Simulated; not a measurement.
# MoLiN2, a composed functional: a self-consistent calculation at fixed positions

Program: an electronic-structure code (development build), plane waves with its own PAW datasets. The cell is a known structure type with other elements put in, at an estimated volume. It was generated, and needn't be a real material.

## Input

Lengths are in Å, energies in eV and positions fractional. Keys for the starting density, mixing and convergence are left out.

```yaml
crystal:
  lattice:
    - [3.113558, 0.0, 0.0]
    - [-1.556779, 2.696424, 0.0]
    - [-1.556779, 0.898808, 4.914339]
  atoms:
    - { symbol: Mo, position: [0.0, 0.0, 0.0], spin: 2.0 }
    - { symbol: Li, position: [0.5, 0.5, 0.5] }
    - { symbol: "N", position: [0.25, 0.75, 0.75] }
    - { symbol: "N", position: [0.75, 0.25, 0.25] }
kpoints:
  mp_grid: { grid: [4, 4, 2], shift: [0, 0, 0] }
magnetization:
  spin_polarized: true
scf:
  occupations: { method: gaussian, width: 0.0358 }
hamiltonian:
  pseudopotentials: { kind: paw }
  xc: { exchange: pbe, correlation: pbe, exx: { coeff: 0.126 } }
basis:
  ecutwfc: 420
```

## Result

The hybrid ran on the mesh above. Its free energy and density were then corrected to a 7×7×4 mesh, by adding the change that a PBE run showed between the two meshes.

- Free energy: -5930.3990 eV per cell, -1482.5997 eV per atom (its zero depends on the PAW datasets)
- Valence electrons: 27
- k-points at the start of the run: 14
- Spin: collinear, with every site's spin moment under 0.01 μB

Electrons near each atom are the smooth valence density's integral over a sphere (radii in Å: Mo 1.40, Li 1.40, N 1.02). The spheres may overlap, only waves up to 11 Å⁻¹ are summed, and the values aren't ionic charges.

| Atom | Electrons |
|---|---|
| Mo 1 | 12.68 |
| Li 2 | 3.31 |
| N 3 | 4.81 |
| N 4 | 4.81 |

Long-wave Fourier components of the smooth valence density, as its integral over the cell times exp(-iG·r), in electrons:

| h k l | d, Å | Re | Im |
|---|---|---|---|
| 0 0 1 | 4.914 | 8.34 | 0.00 |
| 0 1 0 | 2.652 | 4.83 | 0.00 |
| 1 0 0 | 2.652 | 4.83 | 0.00 |
| 1 -1 -1 | 2.652 | 4.83 | 0.00 |
| 0 1 1 | 2.532 | 2.14 | 0.00 |
| 1 0 -1 | 2.532 | 2.14 | 0.00 |
| 1 -1 0 | 2.532 | 2.14 | 0.00 |
| 0 0 2 | 2.457 | 2.07 | 0.00 |
| 0 1 -1 | 2.176 | 11.2 | 0.00 |
| 1 0 1 | 2.176 | 11.2 | 0.00 |
| 1 -1 -2 | 2.176 | 11.2 | 0.00 |
| 0 1 2 | 1.990 | 2.79 | 0.00 |
| 1 0 -2 | 1.990 | 2.79 | 0.00 |
| 1 -1 1 | 1.990 | 2.79 | 0.00 |

This state isn't known to be the ground state.
